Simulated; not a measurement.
# O2I2Na4, r2SCAN: a self-consistent calculation at fixed positions

Program: an electronic-structure code (development build), plane waves with its own PAW datasets. The cell is a known structure type with other elements put in, at an estimated volume. It was generated, and needn't be a real material.

## Input

Lengths are in Å, energies in eV and positions fractional. Keys for the starting density, mixing and convergence are left out.

```yaml
crystal:
  lattice:
    - [4.470767, 0.0, 0.0]
    - [0.0, 4.470767, 0.0]
    - [0.0, 0.0, 7.017784]
  atoms:
    - { symbol: O, position: [0.75, 0.75, 0.779] }
    - { symbol: O, position: [0.25, 0.25, 0.221] }
    - { symbol: I, position: [0.25, 0.75, 0.0] }
    - { symbol: I, position: [0.75, 0.25, 0.0] }
    - { symbol: Na, position: [0.25, 0.25, 0.789] }
    - { symbol: Na, position: [0.75, 0.75, 0.211] }
    - { symbol: Na, position: [0.75, 0.25, 0.5] }
    - { symbol: Na, position: [0.25, 0.75, 0.5] }
kpoints:
  mp_grid: { grid: [4, 4, 3], shift: [0.5, 0.5, 0.5] }
magnetization:
  spin_polarized: false
scf:
  occupations: { method: fermi_dirac }
  lower_state_search: "off"
hamiltonian:
  pseudopotentials: { kind: paw }
  xc: r2scan
basis:
  ecutwfc: 500
```

## Result

- Free energy: -22140.4868 eV per cell, -2767.5608 eV per atom (its zero depends on the PAW datasets)
- Energy extrapolated to zero smearing: -22140.4193 eV per cell
- Valence electrons: 82
- k-points at the start of the run: 6
- Spin: not polarised

Electrons near each atom are the smooth valence density's integral over a sphere (radii in Å: O 0.95, I 1.40, Na 1.40). The spheres may overlap, only waves up to 11 Å⁻¹ are summed, and the values aren't ionic charges.

| Atom | Electrons |
|---|---|
| O 1 | 5.45 |
| O 2 | 5.45 |
| I 3 | 15.21 |
| I 4 | 15.21 |
| Na 5 | 8.63 |
| Na 6 | 8.63 |
| Na 7 | 8.22 |
| Na 8 | 8.22 |

Long-wave Fourier components of the smooth valence density, as its integral over the cell times exp(-iG·r), in electrons:

| h k l | d, Å | Re | Im |
|---|---|---|---|
| 0 0 1 | 7.018 | 20.2 | 0.00 |
| 0 1 1 | 3.771 | 3.76 | 0.00 |
| 0 1 -1 | 3.771 | -3.76 | 0.00 |
| 1 0 1 | 3.771 | 3.76 | 0.00 |
| 1 0 -1 | 3.771 | -3.76 | 0.00 |
| 0 0 2 | 3.509 | 14.9 | 0.00 |
| 1 1 0 | 3.161 | 11.8 | 0.00 |
| 1 -1 0 | 3.161 | -11.8 | 0.00 |
| 1 1 1 | 2.882 | 1.76 | 0.00 |
| 1 1 -1 | 2.882 | 1.76 | 0.00 |
| 1 -1 1 | 2.882 | -1.76 | 0.00 |
| 1 -1 -1 | 2.882 | -1.76 | 0.00 |
| 0 1 2 | 2.760 | 3.45 | 0.00 |
| 0 1 -2 | 2.760 | -3.45 | 0.00 |

This state isn't known to be the ground state.
